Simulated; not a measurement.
# Ni2La3N3B2, a composed functional: a self-consistent calculation at fixed positions

Program: an electronic-structure code (development build), plane waves with its own PAW datasets. The cell is a slab in vacuum. It was generated, and needn't be a real material.

## Input

Lengths are in Å, energies in eV and positions fractional. Keys for the starting density, mixing and convergence are left out.

```yaml
crystal:
  lattice:
    - [3.736277, 0.0, 0.0]
    - [2.23948, -10.293409, 0.0]
    - [0.0, 0.0, 20.25508172]
  atoms:
    - { symbol: Ni, position: [0.263382, 0.54234, 0.52603644], spin: 2.0 }
    - { symbol: Ni, position: [0.743671, 0.508663, 0.43817897], spin: 2.0 }
    - { symbol: La, position: [0.601712, 0.777887, 0.50614153] }
    - { symbol: La, position: [0.38579, 0.27299, 0.45305978] }
    - { symbol: "N", position: [0.13297, 0.737544, 0.41964778] }
    - { symbol: "N", position: [0.869003, 0.31906, 0.5426215] }
    - { symbol: "N", position: [0.502263, 0.029195, 0.48534913] }
    - { symbol: La, position: [0.989887, 0.062932, 0.58035222] }
    - { symbol: B, position: [0.224551, 0.583289, 0.4304406] }
    - { symbol: B, position: [0.770434, 0.491838, 0.5348338] }
kpoints:
  mp_grid: { grid: [5, 2, 1], shift: [0.5, 0.5, 0.0] }
magnetization:
  spin_polarized: true
scf:
  occupations: { method: fermi_dirac }
hamiltonian:
  pseudopotentials: { kind: paw }
  xc: { exchange: rpw86, correlation: lda }
efield:
  axis: 3
  dipole_correction: true
  amplitude: 0.279
basis:
  ecutwfc: 420
```

## Result

- Free energy: -32422.6514 eV per cell, -3242.2651 eV per atom (its zero depends on the PAW datasets)
- Energy extrapolated to zero smearing: -32422.5531 eV per cell
- Valence electrons: 90
- k-points at the start of the run: 5
- Spin: collinear, with every site's spin moment under 0.01 μB

Electrons near each atom are the smooth valence density's integral over a sphere (radii in Å: Ni 1.38, La 1.40, N 1.02, B 1.15). The spheres may overlap, only waves up to 11 Å⁻¹ are summed, and the values aren't ionic charges.

| Atom | Electrons |
|---|---|
| Ni 1 | 18.12 |
| Ni 2 | 18.01 |
| La 3 | 8.22 |
| La 4 | 8.21 |
| N 5 | 4.70 |
| N 6 | 4.67 |
| N 7 | 4.61 |
| La 8 | 8.17 |
| B 9 | 3.15 |
| B 10 | 3.03 |

Long-wave Fourier components of the smooth valence density, as its integral over the cell times exp(-iG·r), in electrons:

| h k l | d, Å | Re | Im |
|---|---|---|---|
| 0 0 1 | 20.255 | -84.1 | -3.69 |
| 0 1 0 | 10.293 | -28.0 | 2.75 |
| 0 0 2 | 10.127 | 68.3 | 6.65 |
| 0 1 1 | 9.177 | 29.5 | 5.22 |
| 0 1 -1 | 9.177 | 24.5 | -10.8 |
| 0 1 2 | 7.219 | -27.8 | -10.3 |
| 0 1 -2 | 7.219 | -19.9 | 16.2 |
| 0 0 3 | 6.752 | -47.1 | -8.13 |
| 0 1 3 | 5.646 | 22.3 | 10.9 |
| 0 1 -3 | 5.646 | 15.0 | -17.2 |
| 0 2 0 | 5.147 | 21.8 | -11.0 |
| 0 0 4 | 5.064 | 25.5 | 7.48 |
| 0 2 1 | 4.988 | -19.1 | 11.4 |
| 0 2 -1 | 4.988 | -21.9 | 8.84 |

This state isn't known to be the ground state.
